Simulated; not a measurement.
# Mn4GaGd, PBE +U: a self-consistent calculation at fixed positions

Program: an electronic-structure code (development build), plane waves with its own PAW datasets. The cell is a known structure type with other elements put in, at an estimated volume. It was generated, and needn't be a real material.

## Input

Lengths are in Å, energies in eV and positions fractional. Keys for the starting density, mixing and convergence are left out.

```yaml
crystal:
  lattice:
    - [0.0, 3.52627216, 3.52627216]
    - [3.52627216, 0.0, 3.52627216]
    - [3.52627216, 3.52627216, 0.0]
  atoms:
    - { symbol: Mn, position: [0.6254, 0.6254, 0.6254], spin: 4.5 }
    - { symbol: Mn, position: [0.1238, 0.6254, 0.6254], spin: 4.5 }
    - { symbol: Mn, position: [0.6254, 0.6254, 0.1238], spin: 4.5 }
    - { symbol: Mn, position: [0.6254, 0.1238, 0.6254], spin: 4.5 }
    - { symbol: Ga, position: [0.0, 0.0, 0.0], spin: 0.0 }
    - { symbol: Gd, position: [0.25, 0.25, 0.25], spin: 7.0 }
kpoints:
  mp_grid: { grid: [5, 5, 5], shift: [0.0, 0.0, 0.0] }
magnetization:
  spin_polarized: true
scf:
  occupations: { method: fermi_dirac }
hamiltonian:
  pseudopotentials: { kind: paw }
  xc: pbe
  hubbard:
    projectors: all-electron-ortho-atomic
    sites:
      - { species: Gd, l: f, u: 6.11, j: 0.41 }
      - { species: Mn, l: d, u: 4.57, j: 0.52 }
basis:
  ecutwfc: 420
```

## Result

- Free energy: -28699.5607 eV per cell, -4783.2601 eV per atom (its zero depends on the PAW datasets)
- Energy extrapolated to zero smearing: -28699.5095 eV per cell
- Valence electrons: 91
- k-points at the start of the run: 63 (the crystal's symmetry wasn't imposed)
- Spin: collinear
- Total spin moment of the cell: about -0.5 μB

Electrons near each atom are the smooth valence density's integral over a sphere (radii in Å: Mn 1.40, Ga 1.40, Gd 1.40). The spheres may overlap, only waves up to 11 Å⁻¹ are summed, and the values aren't ionic charges. The spin moments are the program's own, from other spheres that don't overlap.

| Atom | Electrons | Spin moment, μB |
|---|---|---|
| Mn 1 | 14.70 | -3.68 |
| Mn 2 | 14.75 | 3.33 |
| Mn 3 | 14.70 | -3.71 |
| Mn 4 | 14.70 | -3.68 |
| Ga 5 | 12.15 | 0.02 |
| Gd 6 | 16.13 | 7.30 |

Long-wave Fourier components of the smooth valence density, as its integral over the cell times exp(-iG·r), in electrons:

| h k l | d, Å | Re | Im |
|---|---|---|---|
| 0 0 1 | 4.072 | -6.51 | 4.20 |
| 0 1 0 | 4.072 | -6.52 | 4.21 |
| 1 0 0 | 4.072 | -6.49 | 4.26 |
| 1 1 1 | 4.072 | -6.52 | -4.21 |
| 0 1 1 | 3.526 | -2.19 | 0.01 |
| 1 0 1 | 3.526 | -2.18 | 0.02 |
| 1 1 0 | 3.526 | -2.19 | -0.01 |
| 0 1 -1 | 2.494 | 16.9 | 0.00 |
| 1 0 -1 | 2.494 | 16.8 | -0.02 |
| 1 1 2 | 2.494 | 16.9 | 0.00 |
| 1 -1 0 | 2.494 | 16.7 | -0.02 |
| 1 2 1 | 2.494 | 17.0 | 0.00 |
| 2 1 1 | 2.494 | 16.7 | -0.02 |
| 0 1 2 | 2.126 | 18.4 | 18.2 |

This state isn't known to be the ground state.
